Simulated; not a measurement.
# TbGe2Au2, PBE: a self-consistent calculation at fixed positions

Program: an electronic-structure code (development build), plane waves with its own PAW datasets. The cell is a crystal's, with a point defect. It was generated, and needn't be a real material.

## Input

Lengths are in Å, energies in eV and positions fractional. Keys for the starting density, mixing and convergence are left out.

```yaml
crystal:
  lattice:
    - [0.036622, 4.185534, 0.001621]
    - [4.167405, 0.036622, 0.097282]
    - [1.978808, 2.109025, -5.233951]
  atoms:
    - { symbol: Tb, position: [0.056721, 0.002751, 0.989749] }
    - { symbol: Ge, position: [0.430905, 0.37135, 0.273875] }
    - { symbol: Au, position: [0.642869, 0.605056, 0.819801] }
    - { symbol: Ge, position: [0.726065, 0.255408, 0.453208] }
    - { symbol: Au, position: [0.202611, 0.791314, 0.500063] }
kpoints:
  mp_grid: { grid: [5, 5, 4], shift: [0.0, 0.5, 0.0] }
magnetization:
  spin_polarized: false
scf:
  occupations: { method: fermi_dirac }
  lower_state_search: "off"
hamiltonian:
  pseudopotentials: { kind: paw }
  xc: pbe
basis:
  ecutwfc: 420
```

## Result

- Free energy: -44825.1797 eV per cell, -8965.0359 eV per atom (its zero depends on the PAW datasets)
- Energy extrapolated to zero smearing: -44824.7406 eV per cell
- Valence electrons: 85
- k-points at the start of the run: 51
- Spin: not polarised

Electrons near each atom are the smooth valence density's integral over a sphere (radii in Å: Tb 1.40, Ge 1.40, Au 1.40). The spheres may overlap, only waves up to 11 Å⁻¹ are summed, and the values aren't ionic charges.

| Atom | Electrons |
|---|---|
| Tb 1 | 16.88 |
| Ge 2 | 14.11 |
| Au 3 | 18.18 |
| Ge 4 | 13.68 |
| Au 5 | 18.22 |

Long-wave Fourier components of the smooth valence density, as its integral over the cell times exp(-iG·r), in electrons:

| h k l | d, Å | Re | Im |
|---|---|---|---|
| 0 0 1 | 5.279 | -6.96 | 0.05 |
| 0 1 0 | 3.936 | -1.76 | 3.12 |
| 1 0 0 | 3.891 | -3.39 | -1.02 |
| 1 0 1 | 3.890 | -2.98 | 6.87 |
| 0 1 1 | 3.813 | -11.9 | 0.03 |
| 1 1 1 | 2.978 | 9.66 | -17.1 |
| 1 -1 0 | 2.926 | 11.6 | -17.8 |
| 0 1 -1 | 2.752 | 20.9 | 2.66 |
| 1 0 -1 | 2.694 | 15.0 | -1.39 |
| 1 0 2 | 2.693 | 14.2 | -14.9 |
| 0 0 2 | 2.639 | 13.0 | 17.0 |
| 1 1 0 | 2.632 | 32.0 | -4.18 |
| 0 1 2 | 2.628 | 25.8 | -2.44 |
| 1 -1 1 | 2.595 | 28.2 | 6.89 |

This state isn't known to be the ground state.
